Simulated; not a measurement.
# SbFe2Na3O6, r2SCAN: a self-consistent calculation at fixed positions

Program: an electronic-structure code (development build), plane waves with its own PAW datasets. The cell is strained, with displaced atoms. It was generated, and needn't be a real material.

## Input

Lengths are in Å, energies in eV and positions fractional. Keys for the starting density, mixing and convergence are left out.

```yaml
crystal:
  lattice:
    - [2.685671, 4.723507, -0.059798]
    - [2.694281, -4.728482, 0.06479]
    - [1.793759, 0.070951, -5.434848]
  atoms:
    - { symbol: Sb, position: [0.996986, 0.960122, 0.985963] }
    - { symbol: Fe, position: [0.709927, 0.359414, 0.98483] }
    - { symbol: Fe, position: [0.328854, 0.686322, 0.032065] }
    - { symbol: Na, position: [0.482606, 0.499857, 0.54979] }
    - { symbol: Na, position: [0.801844, 0.118166, 0.483956] }
    - { symbol: Na, position: [0.204693, 0.834131, 0.481856] }
    - { symbol: O, position: [0.60147, 0.914242, 0.212922] }
    - { symbol: O, position: [0.093689, 0.427548, 0.829058] }
    - { symbol: O, position: [0.404639, 0.106496, 0.767571] }
    - { symbol: O, position: [0.919073, 0.650674, 0.22119] }
    - { symbol: O, position: [0.712899, 0.774365, 0.783084] }
    - { symbol: O, position: [0.275894, 0.260151, 0.193525] }
kpoints:
  mp_grid: { grid: [4, 4, 4], shift: [0.5, 0.0, 0.5] }
magnetization:
  spin_polarized: false
scf:
  occupations: { method: fermi_dirac, width: 0.0785 }
  lower_state_search: "off"
hamiltonian:
  pseudopotentials: { kind: paw }
  xc: r2scan
basis:
  ecutwfc: 500
```

## Result

- Free energy: -23347.0418 eV per cell, -1945.5868 eV per atom (its zero depends on the PAW datasets)
- Energy extrapolated to zero smearing: -23347.0397 eV per cell
- Valence electrons: 110
- k-points at the start of the run: 32
- Spin: not polarised

Electrons near each atom are the smooth valence density's integral over a sphere (radii in Å: Sb 1.40, Fe 1.40, Na 1.40, O 0.95). The spheres may overlap, only waves up to 11 Å⁻¹ are summed, and the values aren't ionic charges.

| Atom | Electrons |
|---|---|
| Sb 1 | 13.72 |
| Fe 2 | 15.54 |
| Fe 3 | 15.79 |
| Na 4 | 8.64 |
| Na 5 | 8.54 |
| Na 6 | 8.49 |
| O 7 | 5.71 |
| O 8 | 5.69 |
| O 9 | 5.70 |
| O 10 | 5.82 |
| O 11 | 5.70 |
| O 12 | 5.61 |

Long-wave Fourier components of the smooth valence density, as its integral over the cell times exp(-iG·r), in electrons:

| h k l | d, Å | Re | Im |
|---|---|---|---|
| 0 0 1 | 5.435 | 25.4 | 0.05 |
| 1 -1 0 | 4.725 | -2.77 | -0.02 |
| 0 1 0 | 4.514 | 0.24 | 7.50 |
| 1 0 0 | 4.476 | -3.33 | 0.11 |
| 1 0 1 | 4.075 | 2.66 | -0.99 |
| 0 1 1 | 4.034 | -0.90 | -0.38 |
| 1 -1 1 | 3.614 | -2.41 | 0.43 |
| 1 -1 -1 | 3.520 | -4.75 | -6.12 |
| 0 1 -1 | 3.095 | -11.0 | 4.10 |
| 1 0 -1 | 3.053 | 5.72 | 2.93 |
| 0 0 2 | 2.717 | 24.7 | -1.74 |
| 1 -2 0 | 2.693 | 11.3 | 2.67 |
| 1 0 2 | 2.690 | -4.29 | 9.79 |
| 2 -1 0 | 2.669 | 6.07 | -3.11 |

This state isn't known to be the ground state.
